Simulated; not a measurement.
# O9Ag2Sr2Ca3, a composed functional: a self-consistent calculation at fixed positions

Program: an electronic-structure code (development build), plane waves with its own PAW datasets. The cell is a known structure type with other elements put in, at an estimated volume, with no exact symmetry. It was generated, and needn't be a real material.

## Input

Lengths are in Å, energies in eV and positions fractional. Keys for the starting density, mixing and convergence are left out.

```yaml
crystal:
  lattice:
    - [2.91938513, 5.05293064, 0.02597589]
    - [-2.90995949, 5.0474894, 0.02622784]
    - [-2.91344813, 1.72216349, 8.04630983]
  atoms:
    - { symbol: O, position: [0.146139, 0.071553, 0.310751] }
    - { symbol: O, position: [0.781871, 0.843425, 0.31115] }
    - { symbol: O, position: [0.363296, 0.487594, 0.308464] }
    - { symbol: O, position: [0.206051, 0.955346, 0.681676] }
    - { symbol: O, position: [0.630957, 0.157678, 0.688498] }
    - { symbol: O, position: [0.842359, 0.531627, 0.697479] }
    - { symbol: O, position: [0.24686, 0.758747, 0.996788] }
    - { symbol: O, position: [0.002709, 0.265537, 0.998983] }
    - { symbol: O, position: [0.737947, 0.006526, 0.003516] }
    - { symbol: Ag, position: [0.070554, 0.864774, 0.198505] }
    - { symbol: Ag, position: [0.934897, 0.138401, 0.802326] }
    - { symbol: Sr, position: [0.205386, 0.590895, 0.616378] }
    - { symbol: Sr, position: [0.797559, 0.40575, 0.389999] }
    - { symbol: Ca, position: [0.361757, 0.259325, 0.100044] }
    - { symbol: Ca, position: [0.639154, 0.739675, 0.887653] }
    - { symbol: Ca, position: [0.497873, 0.996638, 0.502935] }
kpoints:
  mp_grid: { grid: [4, 4, 3], shift: [0.0, 0.5, 0.5] }
magnetization:
  spin_polarized: false
scf:
  occupations: { method: fermi_dirac }
  lower_state_search: "off"
hamiltonian:
  pseudopotentials: { kind: paw }
  xc: { exchange: { rpbe: 0.8, b88: 0.2 }, correlation: pbe }
basis:
  ecutwfc: 420
```

## Result

- Free energy: -32890.1612 eV per cell, -2055.6351 eV per atom (its zero depends on the PAW datasets)
- Energy extrapolated to zero smearing: -32889.9830 eV per cell
- Valence electrons: 142
- k-points at the start of the run: 24
- Spin: not polarised

Electrons near each atom are the smooth valence density's integral over a sphere (radii in Å: O 0.95, Ag 1.40, Sr 1.40, Ca 1.40). The spheres may overlap, only waves up to 11 Å⁻¹ are summed, and the values aren't ionic charges.

| Atom | Electrons |
|---|---|
| O 1 | 5.65 |
| O 2 | 5.64 |
| O 3 | 5.68 |
| O 4 | 5.67 |
| O 5 | 5.66 |
| O 6 | 5.69 |
| O 7 | 5.55 |
| O 8 | 5.56 |
| O 9 | 5.55 |
| Ag 10 | 18.72 |
| Ag 11 | 18.70 |
| Sr 12 | 8.16 |
| Sr 13 | 8.19 |
| Ca 14 | 8.58 |
| Ca 15 | 8.58 |
| Ca 16 | 8.62 |

Long-wave Fourier components of the smooth valence density, as its integral over the cell times exp(-iG·r), in electrons:

| h k l | d, Å | Re | Im |
|---|---|---|---|
| 0 0 1 | 8.037 | 7.79 | 0.92 |
| 1 0 0 | 4.950 | 22.3 | -0.48 |
| 0 1 1 | 4.943 | 21.6 | -0.91 |
| 1 1 0 | 4.933 | 19.6 | -1.54 |
| 1 1 1 | 4.675 | 25.2 | -0.52 |
| 1 0 -1 | 4.652 | 27.4 | 0.00 |
| 0 1 0 | 4.645 | 26.2 | -0.64 |
| 0 0 2 | 4.019 | -18.5 | 0.03 |
| 1 0 1 | 3.882 | -5.90 | -0.41 |
| 0 1 2 | 3.879 | -3.91 | -2.44 |
| 1 1 -1 | 3.852 | -6.76 | 1.19 |
| 1 1 2 | 3.506 | -1.23 | 0.23 |
| 1 0 -2 | 3.480 | -0.99 | -1.51 |
| 0 1 -1 | 3.477 | -2.78 | -0.28 |

This state isn't known to be the ground state.
